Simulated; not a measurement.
# O7SrAl2B2, PBE: a self-consistent calculation at fixed positions

Program: an electronic-structure code (development build), plane waves with its own PAW datasets. The cell is strained, with displaced atoms. It was generated, and needn't be a real material.

## Input

Lengths are in Å, energies in eV and positions fractional. Keys for the starting density, mixing and convergence are left out.

```yaml
crystal:
  lattice:
    - [2.432777, 4.336215, -0.001436]
    - [-2.450604, 4.346507, -0.023898]
    - [0.042488, -2.918035, 8.094098]
  atoms:
    - { symbol: O, position: [0.507339, 0.493593, 0.509703] }
    - { symbol: O, position: [0.3104, 0.941401, 0.787509] }
    - { symbol: O, position: [0.513242, 0.323898, 0.80163] }
    - { symbol: O, position: [0.945547, 0.546149, 0.800494] }
    - { symbol: O, position: [0.482412, 0.065419, 0.216851] }
    - { symbol: O, position: [0.016498, 0.685946, 0.205305] }
    - { symbol: O, position: [0.665803, 0.478283, 0.204959] }
    - { symbol: Sr, position: [0.026864, 0.990574, 0.004095] }
    - { symbol: Al, position: [0.585275, 0.56771, 0.709457] }
    - { symbol: Al, position: [0.454967, 0.432129, 0.289845] }
    - { symbol: B, position: [0.740677, 0.714088, 0.202171] }
    - { symbol: B, position: [0.256435, 0.253555, 0.790326] }
kpoints:
  mp_grid: { grid: [4, 4, 3], shift: [0.5, 0.5, 0.0] }
magnetization:
  spin_polarized: false
scf:
  occupations: { method: fermi_dirac }
  lower_state_search: "off"
hamiltonian:
  pseudopotentials: { kind: paw }
  xc: pbe
basis:
  ecutwfc: 420
```

## Result

- Free energy: -8917.6400 eV per cell, -743.1367 eV per atom (its zero depends on the PAW datasets)
- Energy extrapolated to zero smearing: -8917.6400 eV per cell
- Valence electrons: 64
- k-points at the start of the run: 24
- Spin: not polarised

Electrons near each atom are the smooth valence density's integral over a sphere (radii in Å: O 0.95, Sr 1.40, Al 1.40, B 1.15). The spheres may overlap, only waves up to 11 Å⁻¹ are summed, and the values aren't ionic charges.

| Atom | Electrons |
|---|---|
| O 1 | 5.86 |
| O 2 | 5.92 |
| O 3 | 5.84 |
| O 4 | 5.90 |
| O 5 | 5.87 |
| O 6 | 5.97 |
| O 7 | 6.00 |
| Sr 8 | 8.02 |
| Al 9 | 5.07 |
| Al 10 | 4.89 |
| B 11 | 4.97 |
| B 12 | 4.38 |

Long-wave Fourier components of the smooth valence density, as its integral over the cell times exp(-iG·r), in electrons:

| h k l | d, Å | Re | Im |
|---|---|---|---|
| 0 0 1 | 8.085 | 12.3 | 0.03 |
| 1 1 -1 | 4.278 | -6.26 | -0.85 |
| 0 1 0 | 4.192 | -6.37 | 0.81 |
| 1 0 0 | 4.189 | -6.24 | 0.19 |
| 1 1 0 | 4.080 | 3.78 | 0.24 |
| 0 0 2 | 4.043 | -19.8 | -0.20 |
| 0 1 -1 | 4.036 | 4.37 | 0.95 |
| 1 0 -1 | 4.003 | 2.67 | -0.87 |
| 1 1 -2 | 3.540 | 17.0 | 0.02 |
| 1 0 1 | 3.488 | 17.4 | -0.51 |
| 0 1 1 | 3.470 | 13.5 | 0.46 |
| 1 1 1 | 3.226 | 1.64 | 0.86 |
| 0 1 -2 | 3.220 | 0.58 | -0.72 |
| 1 0 -2 | 3.188 | 1.14 | -0.95 |

This state isn't known to be the ground state.
